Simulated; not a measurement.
# NC2OH7, a composed functional: a self-consistent calculation at fixed positions

Program: an electronic-structure code (development build), plane waves with its own PAW datasets. The system is an isolated atom, molecule or cluster in a periodic box.

## Input

Lengths are in Å, energies in eV and positions fractional. Keys for the starting density, mixing and convergence are left out.

```yaml
crystal:
  lattice:
    - [14.128713, 0.0, 0.0]
    - [0.0, 14.875723, 0.0]
    - [0.0, 0.0, 14.673326]
  atoms:
    - { symbol: "N", position: [0.569929163, 0.529836651, 0.566430763] }
    - { symbol: C, position: [0.504133613, 0.557456936, 0.494032197] }
    - { symbol: O, position: [0.424518675, 0.499602682, 0.489250911] }
    - { symbol: C, position: [0.454275201, 0.418022006, 0.445659362] }
    - { symbol: H, position: [0.529272696, 0.508140529, 0.619908805] }
    - { symbol: H, position: [0.605257623, 0.475777533, 0.54149204] }
    - { symbol: H, position: [0.541757573, 0.559206871, 0.429821863] }
    - { symbol: H, position: [0.480640478, 0.625080284, 0.50756627] }
    - { symbol: H, position: [0.394742377, 0.374919716, 0.438686236] }
    - { symbol: H, position: [0.507808307, 0.387407824, 0.485161247] }
    - { symbol: H, position: [0.482077661, 0.433258395, 0.380091195] }
kpoints:
  mp_grid: { grid: [1, 1, 1], shift: [0.0, 0.0, 0.0] }
magnetization:
  spin_polarized: false
scf:
  occupations: { method: fermi_dirac }
  lower_state_search: "off"
hamiltonian:
  pseudopotentials: { kind: paw }
  xc: { exchange: rpbe, correlation: vwn5 }
basis:
  ecutwfc: 420
```

## Result

- Free energy: -1601.0897 eV per cell, -145.5536 eV per atom (its zero depends on the PAW datasets)
- Energy extrapolated to zero smearing: -1601.0897 eV per cell
- Valence electrons: 26
- k-points at the start of the run: 1
- Spin: not polarised

Electrons near each atom are the smooth valence density's integral over a sphere (radii in Å: N 1.02, C 1.06, O 0.95, H 0.66). The spheres may overlap, only waves up to 11 Å⁻¹ are summed, and the values aren't ionic charges.

| Atom | Electrons |
|---|---|
| N 1 | 5.47 |
| C 2 | 4.89 |
| O 3 | 5.97 |
| C 4 | 4.83 |
| H 5 | 0.96 |
| H 6 | 0.99 |
| H 7 | 0.92 |
| H 8 | 0.92 |
| H 9 | 0.93 |
| H 10 | 0.95 |
| H 11 | 0.94 |

Long-wave Fourier components of the smooth valence density, as its integral over the cell times exp(-iG·r), in electrons:

| h k l | d, Å | Re | Im |
|---|---|---|---|
| 0 1 0 | 14.876 | -23.7 | -0.30 |
| 0 0 1 | 14.673 | -24.1 | -0.37 |
| 1 0 0 | 14.129 | -23.6 | -1.39 |
| 0 1 1 | 10.446 | 20.6 | 0.21 |
| 0 1 -1 | 10.446 | 23.4 | 0.13 |
| 1 1 0 | 10.244 | 20.2 | 1.31 |
| 1 -1 0 | 10.244 | 22.9 | 0.93 |
| 1 0 1 | 10.178 | 20.1 | 1.96 |
| 1 0 -1 | 10.178 | 23.8 | 1.07 |
| 1 1 1 | 8.400 | -15.8 | -1.26 |
| 1 1 -1 | 8.400 | -21.8 | -1.39 |
| 1 -1 1 | 8.400 | -20.8 | -1.55 |
| 1 -1 -1 | 8.400 | -21.6 | -0.84 |
| 0 2 0 | 7.438 | 17.9 | 0.01 |

This state isn't known to be the ground state.
